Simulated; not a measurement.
# NiLa, r2SCAN: a self-consistent calculation at fixed positions

Program: an electronic-structure code (development build), plane waves with its own PAW datasets. The cell is a known structure type with other elements put in, at an estimated volume. It was generated, and needn't be a real material.

## Input

Lengths are in Å, energies in eV and positions fractional. Keys for the starting density, mixing and convergence are left out.

```yaml
crystal:
  lattice:
    - [3.494672, 0.0, 0.0]
    - [0.0, 3.494672, 0.0]
    - [0.0, 0.0, 3.494672]
  atoms:
    - { symbol: Ni, position: [0.5, 0.5, 0.5] }
    - { symbol: La, position: [0.0, 0.0, 0.0] }
kpoints:
  mp_grid: { grid: [5, 5, 5], shift: [0.0, 0.0, 0.0] }
magnetization:
  spin_polarized: false
scf:
  occupations: { method: fermi_dirac }
  lower_state_search: "off"
hamiltonian:
  pseudopotentials: { kind: paw }
  xc: r2scan
basis:
  ecutwfc: 500
```

## Result

- Free energy: -12110.2738 eV per cell, -6055.1369 eV per atom (its zero depends on the PAW datasets)
- Energy extrapolated to zero smearing: -12110.2343 eV per cell
- Valence electrons: 29
- k-points at the start of the run: 10
- Spin: not polarised

Electrons near each atom are the smooth valence density's integral over a sphere (radii in Å: Ni 1.38, La 1.40). The spheres may overlap, only waves up to 11 Å⁻¹ are summed, and the values aren't ionic charges.

| Atom | Electrons |
|---|---|
| Ni 1 | 17.54 |
| La 2 | 8.28 |

Long-wave Fourier components of the smooth valence density, as the integral over the cell of the density times exp(-iG·r), in electrons:

| h k l | d, Å | Re | Im |
|---|---|---|---|
| 0 0 1 | 3.495 | -9.60 | 0.00 |
| 0 1 0 | 3.495 | -9.60 | 0.00 |
| 1 0 0 | 3.495 | -9.60 | 0.00 |
| 0 1 1 | 2.471 | 14.9 | 0.00 |
| 0 1 -1 | 2.471 | 14.9 | 0.00 |
| 1 0 1 | 2.471 | 14.9 | 0.00 |
| 1 0 -1 | 2.471 | 14.9 | 0.00 |
| 1 1 0 | 2.471 | 14.9 | 0.00 |
| 1 -1 0 | 2.471 | 14.9 | 0.00 |
| 1 1 1 | 2.018 | -9.00 | 0.00 |
| 1 1 -1 | 2.018 | -9.00 | 0.00 |
| 1 -1 1 | 2.018 | -9.00 | 0.00 |
| 1 -1 -1 | 2.018 | -9.00 | 0.00 |
| 0 0 2 | 1.747 | 9.94 | 0.00 |

This state isn't known to be the ground state. Spin polarisation was switched off, and a magnetic state may lie much lower.
